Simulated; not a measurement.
# SnSe3Cu2Zn, PBEsol: a self-consistent calculation at fixed positions

Program: an electronic-structure code (development build), plane waves with its own PAW datasets. The cell is a crystal's, with a point defect. It was generated, and needn't be a real material.

## Input

Lengths are in Å, energies in eV and positions fractional. Keys for the starting density, mixing and convergence are left out.

```yaml
crystal:
  lattice:
    - [0.078182, 5.807253, 0.00823]
    - [5.50509, 0.078182, -0.046256]
    - [2.837735, 2.934516, -5.659925]
  atoms:
    - { symbol: Sn, position: [0.528202, 0.507811, 0.974819] }
    - { symbol: Se, position: [0.661597, 0.595375, 0.261625] }
    - { symbol: Se, position: [0.347231, 0.929514, 0.751897] }
    - { symbol: Se, position: [0.122678, 0.154969, 0.259273] }
    - { symbol: Cu, position: [0.800102, 0.230805, 0.472751] }
    - { symbol: Cu, position: [0.262013, 0.73855, 0.502873] }
    - { symbol: Zn, position: [0.016033, 0.990116, 0.039892] }
kpoints:
  mp_grid: { grid: [4, 4, 3], shift: [0.0, 0.0, 0.0] }
magnetization:
  spin_polarized: false
scf:
  occupations: { method: fermi_dirac }
  lower_state_search: "off"
hamiltonian:
  pseudopotentials: { kind: paw }
  xc: pbesol
basis:
  ecutwfc: 420
```

## Result

- Free energy: -38680.1421 eV per cell, -5525.7346 eV per atom (its zero depends on the PAW datasets)
- Energy extrapolated to zero smearing: -38680.1392 eV per cell
- Valence electrons: 112
- k-points at the start of the run: 26
- Spin: not polarised

Electrons near each atom are the smooth valence density's integral over a sphere (radii in Å: Sn 1.40, Se 1.40, Cu 1.40, Zn 1.40). The spheres may overlap, only waves up to 11 Å⁻¹ are summed, and the values aren't ionic charges.

| Atom | Electrons |
|---|---|
| Sn 1 | 12.21 |
| Se 2 | 15.14 |
| Se 3 | 15.12 |
| Se 4 | 15.55 |
| Cu 5 | 18.96 |
| Cu 6 | 18.21 |
| Zn 7 | 11.38 |

Long-wave Fourier components of the smooth valence density, as its integral over the cell times exp(-iG·r), in electrons:

| h k l | d, Å | Re | Im |
|---|---|---|---|
| 0 0 1 | 5.640 | -14.6 | -17.5 |
| 1 0 0 | 5.169 | -2.08 | -9.06 |
| 1 0 1 | 5.155 | 11.0 | -14.2 |
| 0 1 1 | 4.979 | -13.9 | 12.3 |
| 0 1 0 | 4.914 | 8.77 | 3.58 |
| 1 1 1 | 4.050 | -25.8 | -0.52 |
| 1 -1 0 | 3.940 | 1.53 | -2.52 |
| 1 1 2 | 3.306 | 54.1 | 31.7 |
| 1 1 0 | 3.274 | 42.7 | -39.5 |
| 1 -1 -1 | 3.251 | 39.2 | 19.3 |
| 1 -1 1 | 3.209 | 47.6 | -40.8 |
| 1 0 -1 | 3.161 | -16.6 | 14.1 |
| 1 0 2 | 3.151 | 0.68 | 1.39 |
| 0 1 2 | 3.129 | -1.35 | -6.55 |

This state isn't known to be the ground state.
